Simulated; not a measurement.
# TmAg2In, PBE: a self-consistent calculation at fixed positions

Program: an electronic-structure code (development build), plane waves with its own PAW datasets. The cell is a known structure type with other elements put in, at an estimated volume. It was generated, and needn't be a real material.

## Input

Lengths are in Å, energies in eV and positions fractional. Keys for the starting density, mixing and convergence are left out.

```yaml
crystal:
  lattice:
    - [0.0, 3.437642, 3.437642]
    - [3.437642, 0.0, 3.437642]
    - [3.437642, 3.437642, 0.0]
  atoms:
    - { symbol: Tm, position: [0.0, 0.0, 0.0] }
    - { symbol: Ag, position: [0.25, 0.25, 0.25] }
    - { symbol: Ag, position: [0.75, 0.75, 0.75] }
    - { symbol: In, position: [0.5, 0.5, 0.5] }
kpoints:
  mp_grid: { grid: [5, 5, 5], shift: [0.0, 0.0, 0.0] }
magnetization:
  spin_polarized: false
scf:
  occupations: { method: fermi_dirac, width: 0.0334 }
  lower_state_search: "off"
hamiltonian:
  pseudopotentials: { kind: paw }
  xc: pbe
basis:
  ecutwfc: 420
```

## Result

- Free energy: -33691.2915 eV per cell, -8422.8229 eV per atom (its zero depends on the PAW datasets)
- Energy extrapolated to zero smearing: -33691.2467 eV per cell
- Valence electrons: 74
- k-points at the start of the run: 10
- Spin: not polarised

Electrons near each atom are the smooth valence density's integral over a sphere (radii in Å: Tm 1.40, Ag 1.40, In 1.40). The spheres may overlap, only waves up to 11 Å⁻¹ are summed, and the values aren't ionic charges.

| Atom | Electrons |
|---|---|
| Tm 1 | 20.96 |
| Ag 2 | 18.13 |
| Ag 3 | 18.13 |
| In 4 | 11.52 |

Long-wave Fourier components of the smooth valence density, as the integral over the cell of the density times exp(-iG·r), in electrons:

| h k l | d, Å | Re | Im |
|---|---|---|---|
| 0 1 0 | 3.969 | 8.77 | 0.00 |
| 1 0 0 | 3.969 | 8.77 | 0.00 |
| 0 0 1 | 3.969 | 8.77 | 0.00 |
| 1 1 1 | 3.969 | 8.77 | 0.00 |
| 1 1 0 | 3.438 | -2.22 | 0.00 |
| 0 1 1 | 3.438 | -2.22 | 0.00 |
| 1 0 1 | 3.438 | -2.22 | 0.00 |
| 1 -1 0 | 2.431 | 40.8 | 0.00 |
| 0 1 -1 | 2.431 | 40.8 | 0.00 |
| 1 0 -1 | 2.431 | 40.8 | 0.00 |
| 1 2 1 | 2.431 | 40.8 | 0.00 |
| 2 1 1 | 2.431 | 40.8 | 0.00 |
| 1 1 2 | 2.431 | 40.8 | 0.00 |
| 0 2 1 | 2.073 | 7.12 | 0.00 |

This state isn't known to be the ground state. Spin polarisation was switched off, and a magnetic state may lie much lower.
